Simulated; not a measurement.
# Ti2F6, RPBE: a self-consistent calculation at fixed positions

Program: an electronic-structure code (development build), plane waves with its own PAW datasets. The cell is a known structure type with other elements put in, at an estimated volume. It was generated, and needn't be a real material.

## Input

Lengths are in Å, energies in eV and positions fractional. Keys for the starting density, mixing and convergence are left out.

```yaml
crystal:
  lattice:
    - [4.83945947, 0.0, 0.0]
    - [-2.41972973, 4.1910953, 0.0]
    - [-2.41972973, 1.39703144, 4.18093763]
  atoms:
    - { symbol: Ti, position: [0.0, 0.0, 0.0], spin: 1, spin_axis: [-0.48119, 0.27782, 0.83143] }
    - { symbol: Ti, position: [0.5, 0.5, 0.5], spin: -1, spin_axis: [-0.48119, 0.27782, 0.83143] }
    - { symbol: F, position: [0.1424, 0.6425, 0.2499] }
    - { symbol: F, position: [0.3575, 0.25, 0.2499] }
    - { symbol: F, position: [0.75, 0.8576, 0.2499] }
    - { symbol: F, position: [0.8576, 0.3575, 0.7501] }
    - { symbol: F, position: [0.6425, 0.75, 0.7501] }
    - { symbol: F, position: [0.25, 0.1424, 0.7501] }
kpoints:
  mp_grid: { grid: [5, 5, 4], shift: [0.5, 0.5, 0.0] }
magnetization:
  noncollinear: true
  spin_orbit: false
scf:
  occupations: { method: fermi_dirac }
hamiltonian:
  pseudopotentials: { kind: paw }
  xc: rpbe
basis:
  ecutwfc: 420
```

## Result

- Free energy: -9876.8943 eV per cell, -1234.6118 eV per atom (its zero depends on the PAW datasets)
- Energy extrapolated to zero smearing: -9876.8365 eV per cell
- Valence electrons: 66
- k-points at the start of the run: 51
- Spin: spinor wavefunctions
- Total spin moment of the cell: about (1.0, -0.6, -1.7) μB

Electrons near each atom are the smooth valence density's integral over a sphere (radii in Å: Ti 1.40, F 0.96). The spheres may overlap, only waves up to 11 Å⁻¹ are summed, and the values aren't ionic charges. The spin moments are the program's own, under a smooth weight round each atom that overlaps its neighbours', so an atom can show some of a neighbour's spin and they needn't add up to the total.

| Atom | Electrons | Spin moment (x, y, z), μB |
|---|---|---|
| Ti 1 | 13.34 | 0.39, -0.23, -0.68 |
| Ti 2 | 13.33 | 0.40, -0.23, -0.68 |
| F 3 | 6.88 | 0.08, -0.05, -0.14 |
| F 4 | 6.88 | 0.08, -0.05, -0.14 |
| F 5 | 6.88 | 0.08, -0.05, -0.14 |
| F 6 | 6.88 | 0.08, -0.05, -0.14 |
| F 7 | 6.88 | 0.08, -0.05, -0.14 |
| F 8 | 6.88 | 0.08, -0.05, -0.14 |

Long-wave Fourier components of the smooth valence density, as its integral over the cell times exp(-iG·r), in electrons:

| h k l | d, Å | Re | Im |
|---|---|---|---|
| 0 0 1 | 4.181 | 0.02 | 0.00 |
| 0 1 1 | 3.485 | 22.6 | 0.00 |
| 1 0 -1 | 3.485 | 22.6 | 0.00 |
| 1 -1 0 | 3.485 | 22.6 | 0.00 |
| 1 0 1 | 2.511 | 7.05 | 0.00 |
| 1 -1 -2 | 2.511 | 7.05 | 0.00 |
| 0 1 -1 | 2.511 | 7.05 | 0.00 |
| 1 1 0 | 2.420 | -0.68 | 0.00 |
| 2 -1 -1 | 2.420 | -0.68 | 0.00 |
| 1 -2 -1 | 2.420 | -0.68 | 0.00 |
| 1 1 1 | 2.094 | 18.8 | 0.00 |
| 2 -1 0 | 2.094 | -18.8 | 0.00 |
| 1 1 -1 | 2.094 | -18.8 | 0.00 |
| 1 -2 0 | 2.094 | 18.8 | 0.00 |

This state isn't known to be the ground state.
